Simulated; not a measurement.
# SPr, r2SCAN: a self-consistent calculation at fixed positions

Program: an electronic-structure code (development build), plane waves with its own PAW datasets. The cell is a crystal's, with a point defect. It was generated, and needn't be a real material.

## Input

Lengths are in Å, energies in eV and positions fractional. Keys for the starting density, mixing and convergence are left out.

```yaml
crystal:
  lattice:
    - [-0.042499, 2.76634, 3.021897]
    - [3.012092, -0.072884, 3.052282]
    - [2.911844, 2.696477, 0.027365]
  atoms:
    - { symbol: S, position: [0.157542, 0.948721, 0.896705] }
    - { symbol: Pr, position: [0.586371, 0.474718, 0.551973] }
kpoints:
  mp_grid: { grid: [5, 5, 6], shift: [0.0, 0.0, 0.0] }
magnetization:
  spin_polarized: false
scf:
  occupations: { method: fermi_dirac }
  lower_state_search: standard
hamiltonian:
  pseudopotentials: { kind: paw }
  xc: r2scan
basis:
  ecutwfc: 500
```

## Result

- Free energy: -7856.9866 eV per cell, -3928.4933 eV per atom (its zero depends on the PAW datasets)
- Energy extrapolated to zero smearing: -7856.8404 eV per cell
- Valence electrons: 19
- k-points at the start of the run: 76
- Spin: not polarised

Electrons near each atom are the smooth valence density's integral over a sphere (radii in Å: S 1.32, Pr 1.40). The spheres may overlap, only waves up to 11 Å⁻¹ are summed, and the values aren't ionic charges.

| Atom | Electrons |
|---|---|
| S 1 | 5.56 |
| Pr 2 | 10.54 |

Long-wave Fourier components of the smooth valence density, as the integral over the cell of the density times exp(-iG·r), in electrons:

| h k l | d, Å | Re | Im |
|---|---|---|---|
| 0 1 0 | 3.448 | -3.48 | 0.01 |
| 1 0 0 | 3.405 | -3.88 | 0.67 |
| 1 1 1 | 3.330 | -1.71 | 4.18 |
| 0 0 1 | 3.292 | -3.56 | 3.97 |
| 1 1 0 | 3.023 | 7.43 | -3.82 |
| 0 1 1 | 2.980 | 6.93 | 1.26 |
| 1 0 1 | 2.765 | 5.34 | -4.51 |
| 1 2 1 | 2.143 | 3.55 | -1.22 |
| 1 0 -1 | 2.102 | 2.68 | -1.61 |
| 1 -1 0 | 2.079 | 2.30 | -2.60 |
| 0 1 -1 | 2.041 | 3.15 | 0.92 |
| 2 1 1 | 2.040 | 1.30 | -3.23 |
| 1 1 2 | 1.979 | 1.77 | -1.57 |
| 1 2 0 | 1.823 | -1.30 | 0.28 |

This state isn't known to be the ground state. Spin polarisation was switched off, and a magnetic state may lie much lower.
